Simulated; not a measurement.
# SbRbI3, a composed functional: a self-consistent calculation at fixed positions

Program: an electronic-structure code (development build), plane waves with its own PAW datasets. The cell is a known structure type with other elements put in, at an estimated volume. It was generated, and needn't be a real material.

## Input

Lengths are in Å, energies in eV and positions fractional. Keys for the starting density, mixing and convergence are left out.

```yaml
crystal:
  lattice:
    - [6.092975, 0.0, 0.0]
    - [0.0, 6.092975, 0.0]
    - [0.0, 0.0, 6.092975]
  atoms:
    - { symbol: Sb, position: [0.0, 0.0, 0.0] }
    - { symbol: Rb, position: [0.5, 0.5, 0.5] }
    - { symbol: I, position: [0.5, 0.0, 0.0] }
    - { symbol: I, position: [0.0, 0.5, 0.0] }
    - { symbol: I, position: [0.0, 0.0, 0.5] }
kpoints:
  mp_grid: { grid: [3, 3, 3], shift: [0.0, 0.0, 0.0] }
magnetization:
  spin_polarized: false
scf:
  occupations: { method: fermi_dirac }
  lower_state_search: "off"
hamiltonian:
  pseudopotentials: { kind: paw }
  xc: { exchange: r2scan, correlation: pbe }
basis:
  ecutwfc: 500
```

## Result

- Free energy: -32362.4890 eV per cell, -6472.4978 eV per atom (its zero depends on the PAW datasets)
- Energy extrapolated to zero smearing: -32362.4202 eV per cell
- Valence electrons: 75
- k-points at the start of the run: 4
- Spin: not polarised

Electrons near each atom are the smooth valence density's integral over a sphere (radii in Å: Sb 1.40, Rb 1.40, I 1.40). The spheres may overlap, only waves up to 11 Å⁻¹ are summed, and the values aren't ionic charges.

| Atom | Electrons |
|---|---|
| Sb 1 | 12.88 |
| Rb 2 | 7.43 |
| I 3 | 15.10 |
| I 4 | 15.10 |
| I 5 | 15.10 |

Long-wave Fourier components of the smooth valence density, as its integral over the cell times exp(-iG·r), in electrons:

| h k l | d, Å | Re | Im |
|---|---|---|---|
| 0 0 1 | 6.093 | 20.5 | 0.00 |
| 0 1 0 | 6.093 | 20.5 | 0.00 |
| 1 0 0 | 6.093 | 20.5 | 0.00 |
| 0 1 1 | 4.308 | 3.95 | 0.00 |
| 0 1 -1 | 4.308 | 3.95 | 0.00 |
| 1 0 1 | 4.308 | 3.95 | 0.00 |
| 1 0 -1 | 4.308 | 3.95 | 0.00 |
| 1 1 0 | 4.308 | 3.95 | 0.00 |
| 1 -1 0 | 4.308 | 3.95 | 0.00 |
| 1 1 1 | 3.518 | -29.4 | 0.00 |
| 1 1 -1 | 3.518 | -29.4 | 0.00 |
| 1 -1 1 | 3.518 | -29.4 | 0.00 |
| 1 -1 -1 | 3.518 | -29.4 | 0.00 |
| 0 0 2 | 3.046 | 43.9 | 0.00 |

This state isn't known to be the ground state.
